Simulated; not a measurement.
# Nd2N, a composed functional: a self-consistent calculation at fixed positions

Program: an electronic-structure code (development build), plane waves with its own PAW datasets. The cell is a known structure type with other elements put in, then strained and with its atoms displaced. It was generated, and needn't be a real material.

## Input

Lengths are in Å, energies in eV and positions fractional. Keys for the starting density, mixing and convergence are left out.

```yaml
crystal:
  lattice:
    - [1.870604, 3.151551, -0.001567]
    - [-1.927731, 3.184533, -0.021374]
    - [0.05579, -2.136601, 7.017127]
  atoms:
    - { symbol: Nd, position: [0.294911, 0.262888, 0.847405] }
    - { symbol: Nd, position: [0.745723, 0.712016, 0.195317] }
    - { symbol: "N", position: [0.929525, 0.968473, 0.976175] }
kpoints:
  mp_grid: { grid: [6, 6, 3], shift: [0.0, 0.0, 0.5] }
magnetization:
  spin_polarized: false
scf:
  occupations: { method: fermi_dirac }
  lower_state_search: "off"
hamiltonian:
  pseudopotentials: { kind: paw }
  xc:
    exchange: { pbe: { weight: 1.0, kappa: 0.889, mu: 0.2203 } }
    correlation: lda
basis:
  ecutwfc: 420
```

## Result

- Free energy: -15194.5257 eV per cell, -5064.8419 eV per atom (its zero depends on the PAW datasets)
- Energy extrapolated to zero smearing: -15194.0646 eV per cell
- Valence electrons: 33
- k-points at the start of the run: 56
- Spin: not polarised

Electrons near each atom are the smooth valence density's integral over a sphere (radii in Å: Nd 1.40, N 1.02). The spheres may overlap, only waves up to 11 Å⁻¹ are summed, and the values aren't ionic charges.

| Atom | Electrons |
|---|---|
| Nd 1 | 11.84 |
| Nd 2 | 11.66 |
| N 3 | 4.93 |

Long-wave Fourier components of the smooth valence density, as its integral over the cell times exp(-iG·r), in electrons:

| h k l | d, Å | Re | Im |
|---|---|---|---|
| 0 0 1 | 7.009 | 15.6 | -0.77 |
| 0 0 2 | 3.505 | -4.79 | 3.53 |
| 0 1 0 | 3.237 | 1.29 | 0.49 |
| 1 0 0 | 3.197 | 1.08 | 1.84 |
| 0 1 -1 | 3.145 | -9.32 | -2.68 |
| 1 1 -1 | 3.135 | 0.89 | 1.61 |
| 1 0 -1 | 3.085 | -9.47 | 0.93 |
| 1 1 0 | 3.027 | -9.86 | 2.80 |
| 0 1 1 | 2.769 | 12.6 | 0.65 |
| 1 0 1 | 2.760 | 11.9 | -0.53 |
| 1 1 -2 | 2.721 | 12.1 | 3.08 |
| 0 1 -2 | 2.604 | -4.23 | -3.02 |
| 1 0 -2 | 2.556 | -4.51 | -0.67 |
| 1 1 1 | 2.522 | -5.14 | 3.51 |

This state isn't known to be the ground state.
